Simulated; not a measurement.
# Br6Au2Rb2, PBEsol with spin-orbit coupling: a self-consistent calculation at fixed positions

Program: an electronic-structure code (development build), plane waves with its own PAW datasets. The cell matches entry 1510367 of the Crystallography Open Database, at 1.004 times its volume per atom.

## Input

Lengths are in Å, energies in eV and positions fractional. Keys for the starting density, mixing and convergence are left out.

```yaml
crystal:
  lattice:
    - [0.0, 7.251503, 0.0]
    - [3.171199, -3.625752, 5.503944]
    - [5.358804, 3.625752, -5.503944]
  atoms:
    - { symbol: Br, position: [0.2923, 0.2137, 0.6291] }
    - { symbol: Br, position: [0.7077, 0.7863, 0.3709] }
    - { symbol: Au, position: [0.0, 0.0, 0.0] }
    - { symbol: Rb, position: [0.7662, 0.278, 0.7456] }
    - { symbol: Rb, position: [0.2338, 0.722, 0.2544] }
    - { symbol: Au, position: [0.5, 0.5, 0.5] }
    - { symbol: Br, position: [0.2797, 0.2502, 0.1638] }
    - { symbol: Br, position: [0.1933, 0.7498, 0.8362] }
    - { symbol: Br, position: [0.7203, 0.7498, 0.8362] }
    - { symbol: Br, position: [0.8067, 0.2502, 0.1638] }
kpoints:
  mp_grid: { grid: [3, 3, 3], shift: [0.0, 0.5, 0.0] }
magnetization:
  noncollinear: true
  spin_orbit: true
scf:
  occupations: { method: fermi_dirac, width: 0.0261 }
hamiltonian:
  pseudopotentials: { kind: paw_fr }
  xc: pbesol
basis:
  ecutwfc: 420
```

## Result

- Free energy: -48951.6331 eV per cell, -4895.1633 eV per atom (its zero depends on the PAW datasets)
- Energy extrapolated to zero smearing: -48951.6331 eV per cell
- Valence electrons: 98
- k-points at the start of the run: 27 (the crystal's symmetry wasn't imposed)
- Spin: spinor wavefunctions, with every site's spin moment under 0.01 μB

Electrons near each atom are the smooth valence density's integral over a sphere (radii in Å: Br 1.40, Au 1.40, Rb 1.40). The spheres may overlap, only waves up to 11 Å⁻¹ are summed, and the values aren't ionic charges.

| Atom | Electrons |
|---|---|
| Br 1 | 6.22 |
| Br 2 | 6.22 |
| Au 3 | 17.95 |
| Rb 4 | 7.44 |
| Rb 5 | 7.44 |
| Au 6 | 18.00 |
| Br 7 | 6.08 |
| Br 8 | 6.08 |
| Br 9 | 6.08 |
| Br 10 | 6.08 |

Long-wave Fourier components of the smooth valence density, as its integral over the cell times exp(-iG·r), in electrons:

| h k l | d, Å | Re | Im |
|---|---|---|---|
| 0 0 1 | 7.391 | 3.67 | 0.00 |
| 1 -1 1 | 6.056 | 0.19 | 0.00 |
| 1 0 0 | 6.056 | 0.19 | 0.00 |
| 0 1 -1 | 5.504 | 28.2 | 0.00 |
| 1 -1 0 | 5.480 | 28.8 | 0.00 |
| 1 0 1 | 5.480 | 28.8 | 0.00 |
| 0 1 1 | 4.183 | 30.0 | 0.00 |
| 1 -1 2 | 4.158 | 36.8 | 0.00 |
| 1 0 -1 | 4.158 | 36.8 | 0.00 |
| 0 0 2 | 3.696 | 9.09 | 0.00 |
| 1 -2 1 | 3.657 | 28.6 | 0.00 |
| 1 1 0 | 3.657 | 28.6 | 0.00 |
| 0 1 -2 | 3.631 | 23.0 | 0.00 |
| 1 0 2 | 3.629 | -8.83 | 0.00 |

This state isn't known to be the ground state.
